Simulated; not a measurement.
# F6TiAg, a composed functional: a self-consistent calculation at fixed positions

Program: an electronic-structure code (development build), plane waves with its own PAW datasets. The cell is strained, with displaced atoms. It was generated, and needn't be a real material.

## Input

Lengths are in Å, energies in eV and positions fractional. Keys for the starting density, mixing and convergence are left out.

```yaml
crystal:
  lattice:
    - [5.062826, -0.011208, -0.006478]
    - [-2.423763, 4.520739, -0.00202]
    - [-0.122949, -2.988002, 4.808775]
  atoms:
    - { symbol: F, position: [0.565574, 0.425829, 0.721038] }
    - { symbol: F, position: [0.407739, 0.560822, 0.274676] }
    - { symbol: Ti, position: [0.505752, 0.009683, 0.503203] }
    - { symbol: F, position: [0.283876, 0.869683, 0.718372] }
    - { symbol: F, position: [0.738455, 0.120855, 0.274405] }
    - { symbol: F, position: [0.855245, 0.108937, 0.73538] }
    - { symbol: F, position: [0.119932, 0.858291, 0.254495] }
    - { symbol: Ag, position: [0.990368, 0.995315, 0.004512] }
kpoints:
  mp_grid: { grid: [4, 5, 4], shift: [0.0, 0.0, 0.5] }
magnetization:
  spin_polarized: false
scf:
  occupations: { method: fermi_dirac, width: 0.0332 }
  lower_state_search: "off"
hamiltonian:
  pseudopotentials: { kind: paw }
  xc: { exchange: rpw86, correlation: lyp }
basis:
  ecutwfc: 420
```

## Result

- Free energy: -15056.5508 eV per cell, -1882.0689 eV per atom (its zero depends on the PAW datasets)
- Energy extrapolated to zero smearing: -15056.5372 eV per cell
- Valence electrons: 73
- k-points at the start of the run: 40
- Spin: not polarised

Electrons near each atom are the smooth valence density's integral over a sphere (radii in Å: F 0.96, Ti 1.40, Ag 1.40). The spheres may overlap, only waves up to 11 Å⁻¹ are summed, and the values aren't ionic charges.

| Atom | Electrons |
|---|---|
| F 1 | 6.73 |
| F 2 | 6.72 |
| Ti 3 | 12.59 |
| F 4 | 6.71 |
| F 5 | 6.72 |
| F 6 | 6.71 |
| F 7 | 6.69 |
| Ag 8 | 17.92 |

Long-wave Fourier components of the smooth valence density, as the integral over the cell of the density times exp(-iG·r), in electrons:

| h k l | d, Å | Re | Im |
|---|---|---|---|
| 0 0 1 | 4.805 | 1.32 | -0.39 |
| 0 1 -1 | 4.305 | 0.99 | 0.48 |
| 1 0 0 | 4.247 | 1.90 | 1.05 |
| 1 -1 0 | 4.200 | 3.29 | 1.59 |
| 0 1 0 | 3.832 | 28.4 | 0.61 |
| 1 0 -1 | 3.806 | 26.8 | 3.10 |
| 1 -1 1 | 3.720 | 27.2 | -0.25 |
| 0 1 -2 | 2.812 | 13.1 | 0.95 |
| 1 -1 -1 | 2.798 | 15.0 | 0.72 |
| 1 0 1 | 2.790 | 17.5 | -1.71 |
| 1 1 -1 | 2.612 | 6.02 | 1.12 |
| 1 -2 1 | 2.563 | 2.25 | 0.55 |
| 2 -1 0 | 2.531 | 3.46 | 1.12 |
| 0 1 1 | 2.434 | 8.38 | 1.26 |

This state isn't known to be the ground state.
